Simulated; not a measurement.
# Ce3GaBr3Cl, r2SCAN with spin-orbit coupling: a self-consistent calculation at fixed positions

Program: an electronic-structure code (development build), plane waves with its own PAW datasets. The cell is a crystal's, with a point defect. It was generated, and needn't be a real material.

## Input

Lengths are in Å, energies in eV and positions fractional. Keys for the starting density, mixing and convergence are left out.

```yaml
crystal:
  lattice:
    - [6.10736, -0.076236, -0.004414]
    - [-0.076236, 5.82988, -0.040318]
    - [-0.004414, -0.040318, 6.088075]
  atoms:
    - { symbol: Ce, position: [0.515483, 0.489383, 0.00299] }
    - { symbol: Ce, position: [0.004257, 0.519769, 0.514129] }
    - { symbol: Ce, position: [0.513251, 0.997398, 0.514272] }
    - { symbol: Ga, position: [0.51275, 0.491642, 0.496339] }
    - { symbol: Br, position: [0.512619, 0.992793, 0.009684] }
    - { symbol: Br, position: [0.002537, 0.501792, 0.985862] }
    - { symbol: Br, position: [0.998307, 0.996932, 0.496349] }
    - { symbol: Cl, position: [0.022618, 0.930139, 0.938303] }
kpoints:
  mp_grid: { grid: [3, 3, 3], shift: [0.0, 0.0, 0.5] }
magnetization:
  noncollinear: true
  spin_orbit: true
scf:
  occupations: { method: methfessel_paxton, width: 0.0862 }
hamiltonian:
  pseudopotentials: { kind: paw_fr }
  xc: r2scan
basis:
  ecutwfc: 500
```

## Result

- Free energy: -32972.4359 eV per cell, -4121.5545 eV per atom (its zero depends on the PAW datasets)
- Energy extrapolated to zero smearing: -32972.4337 eV per cell
- Valence electrons: 77
- k-points at the start of the run: 14
- Spin: spinor wavefunctions, with every site's spin moment under 0.01 μB

Electrons near each atom are the smooth valence density's integral over a sphere (radii in Å: Ce 1.40, Ga 1.40, Br 1.40, Cl 1.28). The spheres may overlap, only waves up to 11 Å⁻¹ are summed, and the values aren't ionic charges.

| Atom | Electrons |
|---|---|
| Ce 1 | 9.26 |
| Ce 2 | 9.27 |
| Ce 3 | 9.26 |
| Ga 4 | 12.22 |
| Br 5 | 6.23 |
| Br 6 | 6.24 |
| Br 7 | 6.25 |
| Cl 8 | 6.32 |

Long-wave Fourier components of the smooth valence density, as its integral over the cell times exp(-iG·r), in electrons:

| h k l | d, Å | Re | Im |
|---|---|---|---|
| 1 0 0 | 6.106 | -9.24 | 1.96 |
| 0 0 1 | 6.088 | -9.72 | 3.48 |
| 0 1 0 | 5.828 | -9.63 | 2.95 |
| 1 0 -1 | 4.315 | 3.70 | -3.89 |
| 1 0 1 | 4.307 | 4.30 | 1.83 |
| 1 -1 0 | 4.271 | 3.57 | -4.83 |
| 0 1 -1 | 4.239 | 4.57 | -0.08 |
| 0 1 1 | 4.182 | 2.83 | 2.48 |
| 1 1 0 | 4.163 | 4.47 | 2.81 |
| 1 -1 1 | 3.511 | 0.41 | -1.50 |
| 1 -1 -1 | 3.482 | -1.41 | -1.09 |
| 1 1 -1 | 3.454 | 0.44 | 0.08 |
| 1 1 1 | 3.419 | -0.78 | 0.07 |
| 2 0 0 | 3.053 | 35.4 | -4.95 |

This state isn't known to be the ground state. An open f shell has many self-consistent states, and a run often ends in a higher one.
